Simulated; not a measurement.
# Co2Ti2O6, PBE: a self-consistent calculation at fixed positions

Program: an electronic-structure code (development build), plane waves with its own PAW datasets. The cell is a known structure type with other elements put in, at an estimated volume. It was generated, and needn't be a real material.

## Input

Lengths are in Å, energies in eV and positions fractional. Keys for the starting density, mixing and convergence are left out.

```yaml
crystal:
  lattice:
    - [2.5311, 4.383988, 0.0]
    - [-2.5311, 4.383988, 0.0]
    - [0.0, -2.922658, 4.624971]
  atoms:
    - { symbol: Co, position: [0.3506, 0.3506, 0.0518] }
    - { symbol: Co, position: [0.6494, 0.6494, 0.9482] }
    - { symbol: Ti, position: [0.1445, 0.1445, 0.4335] }
    - { symbol: Ti, position: [0.8555, 0.8555, 0.5665] }
    - { symbol: O, position: [0.5606, 0.9482, 0.7365] }
    - { symbol: O, position: [0.2277, 0.5606, 0.7365] }
    - { symbol: O, position: [0.9482, 0.2277, 0.7365] }
    - { symbol: O, position: [0.4394, 0.0518, 0.2635] }
    - { symbol: O, position: [0.7723, 0.4394, 0.2635] }
    - { symbol: O, position: [0.0518, 0.7723, 0.2635] }
kpoints:
  mp_grid: { grid: [4, 4, 4], shift: [0.0, 0.0, 0.0] }
magnetization:
  spin_polarized: false
scf:
  occupations: { method: gaussian, width: 0.0172 }
  lower_state_search: "off"
hamiltonian:
  pseudopotentials: { kind: paw }
  xc: pbe
basis:
  ecutwfc: 420
```

## Result

- Free energy: -18660.6126 eV per cell, -1866.0613 eV per atom (its zero depends on the PAW datasets)
- Energy extrapolated to zero smearing: -18660.6117 eV per cell
- Valence electrons: 94
- k-points at the start of the run: 14
- Spin: not polarised

Electrons near each atom are the smooth valence density's integral over a sphere (radii in Å: Co 1.39, Ti 1.40, O 0.95). The spheres may overlap, only waves up to 11 Å⁻¹ are summed, and the values aren't ionic charges.

| Atom | Electrons |
|---|---|
| Co 1 | 16.59 |
| Co 2 | 16.59 |
| Ti 3 | 12.06 |
| Ti 4 | 12.06 |
| O 5 | 5.72 |
| O 6 | 5.72 |
| O 7 | 5.72 |
| O 8 | 5.72 |
| O 9 | 5.72 |
| O 10 | 5.72 |

Long-wave Fourier components of the smooth valence density, as its integral over the cell times exp(-iG·r), in electrons:

| h k l | d, Å | Re | Im |
|---|---|---|---|
| 0 0 1 | 4.625 | 8.03 | 0.00 |
| 0 1 0 | 4.180 | -4.28 | 0.00 |
| 1 0 0 | 4.180 | -4.28 | 0.00 |
| 1 1 -1 | 4.180 | -4.28 | 0.00 |
| 0 1 -1 | 3.706 | -15.3 | 0.00 |
| 1 0 -1 | 3.706 | -15.3 | 0.00 |
| 1 1 0 | 3.706 | -15.3 | 0.00 |
| 0 1 1 | 2.720 | -28.8 | 0.00 |
| 1 0 1 | 2.720 | -28.8 | 0.00 |
| 1 1 -2 | 2.720 | -28.8 | 0.00 |
| 1 2 -1 | 2.531 | 23.9 | 0.00 |
| 1 -1 0 | 2.531 | 23.9 | 0.00 |
| 2 1 -1 | 2.531 | 23.9 | 0.00 |
| 0 1 -2 | 2.345 | -2.39 | 0.00 |

This state isn't known to be the ground state.
